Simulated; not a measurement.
# Co2S2C, a composed functional: a self-consistent calculation at fixed positions

Program: an electronic-structure code (development build), plane waves with its own PAW datasets. The cell is a known structure type with other elements put in, at an estimated volume. It was generated, and needn't be a real material.

## Input

Lengths are in Å, energies in eV and positions fractional. Keys for the starting density, mixing and convergence are left out.

```yaml
crystal:
  lattice:
    - [1.58672496, 2.74828087, 0.0]
    - [-1.58672496, 2.74828087, 0.0]
    - [0.0, -1.83218759, 8.227638]
  atoms:
    - { symbol: Co, position: [0.374, 0.374, 0.122] }
    - { symbol: Co, position: [0.626, 0.626, 0.878] }
    - { symbol: S, position: [0.23, 0.23, 0.69] }
    - { symbol: S, position: [0.77, 0.77, 0.31] }
    - { symbol: C, position: [0.0, 0.0, 0.0] }
kpoints:
  mp_grid: { grid: [7, 7, 3], shift: [0.0, 0.0, 0.0] }
magnetization:
  spin_polarized: false
scf:
  occupations: { method: methfessel_paxton, width: 0.0563 }
  lower_state_search: "off"
hamiltonian:
  pseudopotentials: { kind: paw }
  xc: { exchange: slater, correlation: pbe }
basis:
  ecutwfc: 420
```

## Result

- Free energy: -12009.9605 eV per cell, -2401.9921 eV per atom (its zero depends on the PAW datasets)
- Energy extrapolated to zero smearing: -12009.9605 eV per cell
- Valence electrons: 50
- k-points at the start of the run: 44
- Spin: not polarised

Electrons near each atom are the smooth valence density's integral over a sphere (radii in Å: Co 1.39, S 1.32, C 1.06). The spheres may overlap, only waves up to 11 Å⁻¹ are summed, and the values aren't ionic charges.

| Atom | Electrons |
|---|---|
| Co 1 | 17.06 |
| Co 2 | 17.06 |
| S 3 | 5.04 |
| S 4 | 5.04 |
| C 5 | 3.59 |

Long-wave Fourier components of the smooth valence density, as its integral over the cell times exp(-iG·r), in electrons:

| h k l | d, Å | Re | Im |
|---|---|---|---|
| 0 0 1 | 8.228 | 23.1 | 0.00 |
| 0 0 2 | 4.114 | -1.48 | 0.00 |
| 0 0 3 | 2.743 | -10.2 | 0.00 |
| 1 1 -1 | 2.731 | -14.2 | 0.00 |
| 0 1 0 | 2.731 | -14.2 | 0.00 |
| 1 0 0 | 2.731 | -14.2 | 0.00 |
| 0 1 -1 | 2.683 | -2.23 | 0.00 |
| 1 0 -1 | 2.683 | -2.23 | 0.00 |
| 1 1 0 | 2.683 | -2.23 | 0.00 |
| 0 1 1 | 2.510 | -17.8 | 0.00 |
| 1 0 1 | 2.510 | -17.8 | 0.00 |
| 1 1 -2 | 2.510 | -17.8 | 0.00 |
| 1 1 1 | 2.401 | 18.3 | 0.00 |
| 0 1 -2 | 2.401 | 18.3 | 0.00 |

This state isn't known to be the ground state.
